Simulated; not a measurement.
# Ba2VClO2, a composed functional: a self-consistent calculation at fixed positions

Program: an electronic-structure code (development build), plane waves with its own PAW datasets. The cell is a known structure type with other elements put in, at an estimated volume. It was generated, and needn't be a real material.

## Input

Lengths are in Å, energies in eV and positions fractional. Keys for the starting density, mixing and convergence are left out.

```yaml
crystal:
  lattice:
    - [2.157355, 3.736647, 0.0]
    - [-2.157355, 3.736647, 0.0]
    - [0.0, -2.491098, 9.636589]
  atoms:
    - { symbol: Ba, position: [0.255, 0.255, 0.765] }
    - { symbol: Ba, position: [0.745, 0.745, 0.235] }
    - { symbol: V, position: [0.5, 0.5, 0.5], spin: 2.0 }
    - { symbol: Cl, position: [0.0, 0.0, 0.0] }
    - { symbol: O, position: [0.437, 0.437, 0.311] }
    - { symbol: O, position: [0.563, 0.563, 0.689] }
kpoints:
  mp_grid: { grid: [5, 5, 2], shift: [0, 0, 0] }
magnetization:
  spin_polarized: true
scf:
  occupations: { method: fermi_dirac, width: 0.0527 }
hamiltonian:
  pseudopotentials: { kind: paw }
  xc: { preset: r2scan0, exx: 0.327 }
basis:
  ecutwfc: 500
```

## Result

- Free energy: -17073.5546 eV per cell, -2845.5924 eV per atom (its zero depends on the PAW datasets)
- Energy extrapolated to zero smearing: -17073.5545 eV per cell
- Valence electrons: 52
- k-points at the start of the run: 18
- Spin: collinear
- Total spin moment of the cell: about 2.0 μB

Electrons near each atom are the smooth valence density's integral over a sphere (radii in Å: Ba 1.40, V 1.40, Cl 1.28, O 0.95). The spheres may overlap, only waves up to 11 Å⁻¹ are summed, and the values aren't ionic charges. The spin moments are the program's own, from other spheres that don't overlap.

| Atom | Electrons | Spin moment, μB |
|---|---|---|
| Ba 1 | 7.36 | -0.01 |
| Ba 2 | 7.36 | -0.01 |
| V 3 | 12.63 | 1.53 |
| Cl 4 | 6.25 | 0.00 |
| O 5 | 5.77 | -0.07 |
| O 6 | 5.77 | -0.07 |

Long-wave Fourier components of the smooth valence density, as its integral over the cell times exp(-iG·r), in electrons:

| h k l | d, Å | Re | Im |
|---|---|---|---|
| 0 0 1 | 9.637 | -8.59 | 0.00 |
| 0 0 2 | 4.818 | -4.07 | 0.00 |
| 1 0 0 | 3.706 | -14.6 | 0.00 |
| 0 1 0 | 3.706 | -14.6 | 0.00 |
| 1 1 -1 | 3.706 | -14.6 | 0.00 |
| 1 0 -1 | 3.618 | 11.6 | 0.00 |
| 0 1 -1 | 3.618 | 11.6 | 0.00 |
| 1 1 0 | 3.618 | 11.6 | 0.00 |
| 1 0 1 | 3.319 | 20.8 | 0.00 |
| 0 1 1 | 3.319 | 20.8 | 0.00 |
| 1 1 -2 | 3.319 | 20.8 | 0.00 |
| 0 0 3 | 3.212 | 1.61 | 0.00 |
| 1 0 -2 | 3.138 | -2.04 | 0.00 |
| 0 1 -2 | 3.138 | -2.04 | 0.00 |

This state isn't known to be the ground state. A hybrid can settle in a wrong state on a partly filled d or f shell, so these values are doubtful.
